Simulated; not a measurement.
# BiVCr2O8, a composed functional: a self-consistent calculation at fixed positions

Program: an electronic-structure code (development build), plane waves with its own PAW datasets. The cell is a known structure type with other elements put in, at an estimated volume. It was generated, and needn't be a real material.

## Input

Lengths are in Å, energies in eV and positions fractional. Keys for the starting density, mixing and convergence are left out.

```yaml
crystal:
  lattice:
    - [5.20755049, 0.0, 0.0]
    - [-2.60377525, 4.50987339, 0.0]
    - [0.0, 0.0, 7.53973733]
  atoms:
    - { symbol: Bi, position: [0.0, 0.0, 0.0] }
    - { symbol: V, position: [0.0, 0.0, 0.5] }
    - { symbol: Cr, position: [0.3333, 0.6667, 0.70401] }
    - { symbol: Cr, position: [0.6667, 0.3333, 0.29599] }
    - { symbol: O, position: [0.3333, 0.6667, 0.9182] }
    - { symbol: O, position: [0.6667, 0.3333, 0.0818] }
    - { symbol: O, position: [0.1585, 0.317, 0.6377] }
    - { symbol: O, position: [0.683, 0.8415, 0.6377] }
    - { symbol: O, position: [0.1585, 0.8415, 0.6377] }
    - { symbol: O, position: [0.317, 0.1585, 0.3623] }
    - { symbol: O, position: [0.8415, 0.683, 0.3623] }
    - { symbol: O, position: [0.8415, 0.1585, 0.3623] }
kpoints:
  mp_grid: { grid: [4, 4, 3], shift: [0.0, 0.0, 0.0] }
magnetization:
  spin_polarized: false
scf:
  occupations: { method: fermi_dirac }
  lower_state_search: "off"
hamiltonian:
  pseudopotentials: { kind: paw }
  xc:
    exchange: { pbe: { weight: 1.0, kappa: 0.494, mu: 0.1992 } }
    correlation: pbesol
basis:
  ecutwfc: 420
```

## Result

- Free energy: -26533.4270 eV per cell, -2211.1189 eV per atom (its zero depends on the PAW datasets)
- Energy extrapolated to zero smearing: -26533.2608 eV per cell
- Valence electrons: 104
- k-points at the start of the run: 17
- Spin: not polarised

Electrons near each atom are the smooth valence density's integral over a sphere (radii in Å: Bi 1.40, V 1.40, Cr 1.40, O 0.95). The spheres may overlap, only waves up to 11 Å⁻¹ are summed, and the values aren't ionic charges.

| Atom | Electrons |
|---|---|
| Bi 1 | 12.42 |
| V 2 | 15.42 |
| Cr 3 | 16.92 |
| Cr 4 | 16.92 |
| O 5 | 5.65 |
| O 6 | 5.65 |
| O 7 | 5.84 |
| O 8 | 5.84 |
| O 9 | 5.84 |
| O 10 | 5.84 |
| O 11 | 5.84 |
| O 12 | 5.84 |

Long-wave Fourier components of the smooth valence density, as its integral over the cell times exp(-iG·r), in electrons:

| h k l | d, Å | Re | Im |
|---|---|---|---|
| 0 0 1 | 7.540 | -18.3 | 0.00 |
| 0 1 0 | 4.510 | 11.6 | 0.00 |
| 1 0 0 | 4.510 | 11.6 | 0.00 |
| 1 -1 0 | 4.510 | 11.5 | 0.00 |
| 0 1 1 | 3.870 | -33.4 | 0.00 |
| 0 1 -1 | 3.870 | 22.1 | 0.00 |
| 1 0 1 | 3.870 | 22.1 | 0.00 |
| 1 0 -1 | 3.870 | -33.4 | 0.00 |
| 1 -1 1 | 3.870 | -33.4 | 0.00 |
| 1 -1 -1 | 3.870 | 22.0 | 0.00 |
| 0 0 2 | 3.770 | 1.91 | 0.00 |
| 0 1 2 | 2.892 | 28.5 | 0.00 |
| 0 1 -2 | 2.892 | 11.2 | 0.00 |
| 1 0 2 | 2.892 | 11.2 | 0.00 |

This state isn't known to be the ground state.
